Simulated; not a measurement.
# IrLa2In8, PBE: a self-consistent calculation at fixed positions

Program: an electronic-structure code (development build), plane waves with its own PAW datasets. The cell is disordered. It was generated, and needn't be a real material.

## Input

Lengths are in Å, energies in eV and positions fractional. Keys for the starting density, mixing and convergence are left out.

```yaml
crystal:
  lattice:
    - [7.080684, -0.964779, -0.333222]
    - [-0.118755, 6.795116, 1.114387]
    - [-0.132137, 0.76082, 6.051795]
  atoms:
    - { symbol: Ir, position: [0.036047, 0.160666, 0.057042] }
    - { symbol: La, position: [0.275032, 0.581613, 0.054867] }
    - { symbol: La, position: [0.689911, 0.909634, 0.865874] }
    - { symbol: In, position: [0.753712, 0.964663, 0.358847] }
    - { symbol: In, position: [0.859604, 0.51631, 0.839052] }
    - { symbol: In, position: [0.357789, 0.662014, 0.536324] }
    - { symbol: In, position: [0.264941, 0.002328, 0.646301] }
    - { symbol: In, position: [0.382252, 0.023796, 0.193339] }
    - { symbol: In, position: [0.993513, 0.439826, 0.461932] }
    - { symbol: In, position: [0.497759, 0.312977, 0.791808] }
    - { symbol: In, position: [0.645382, 0.361536, 0.232759] }
kpoints:
  mp_grid: { grid: [3, 3, 3], shift: [0.5, 0.5, 0.5] }
magnetization:
  spin_polarized: false
scf:
  occupations: { method: fermi_dirac }
  lower_state_search: "off"
hamiltonian:
  pseudopotentials: { kind: paw }
  xc: pbe
basis:
  ecutwfc: 420
```

## Result

- Free energy: -69216.2160 eV per cell, -6292.3833 eV per atom (its zero depends on the PAW datasets)
- Energy extrapolated to zero smearing: -69216.0999 eV per cell
- Valence electrons: 143
- k-points at the start of the run: 14
- Spin: not polarised

Electrons near each atom are the smooth valence density's integral over a sphere (radii in Å: Ir 1.40, La 1.40, In 1.40). The spheres may overlap, only waves up to 11 Å⁻¹ are summed, and the values aren't ionic charges.

| Atom | Electrons |
|---|---|
| Ir 1 | 15.73 |
| La 2 | 8.33 |
| La 3 | 8.29 |
| In 4 | 11.59 |
| In 5 | 11.62 |
| In 6 | 11.68 |
| In 7 | 11.49 |
| In 8 | 11.71 |
| In 9 | 11.47 |
| In 10 | 11.67 |
| In 11 | 11.61 |

Long-wave Fourier components of the smooth valence density, as its integral over the cell times exp(-iG·r), in electrons:

| h k l | d, Å | Re | Im |
|---|---|---|---|
| 1 0 0 | 7.058 | -5.95 | -2.36 |
| 0 1 0 | 6.538 | 1.97 | -15.8 |
| 0 0 1 | 5.845 | 5.50 | -3.04 |
| 1 -1 0 | 5.171 | -13.4 | 0.56 |
| 0 1 1 | 5.112 | -4.52 | -24.8 |
| 1 0 -1 | 4.597 | -0.60 | 6.63 |
| 1 1 0 | 4.493 | -0.81 | -12.5 |
| 1 -1 -1 | 4.461 | 0.95 | -8.27 |
| 1 0 1 | 4.412 | 8.61 | 2.43 |
| 1 1 1 | 3.880 | 1.38 | -8.51 |
| 0 1 -1 | 3.862 | 9.91 | -4.08 |
| 2 0 0 | 3.529 | -2.94 | 13.1 |
| 1 -1 1 | 3.469 | 24.2 | -0.77 |
| 1 1 -1 | 3.312 | 0.08 | 1.59 |

This state isn't known to be the ground state.
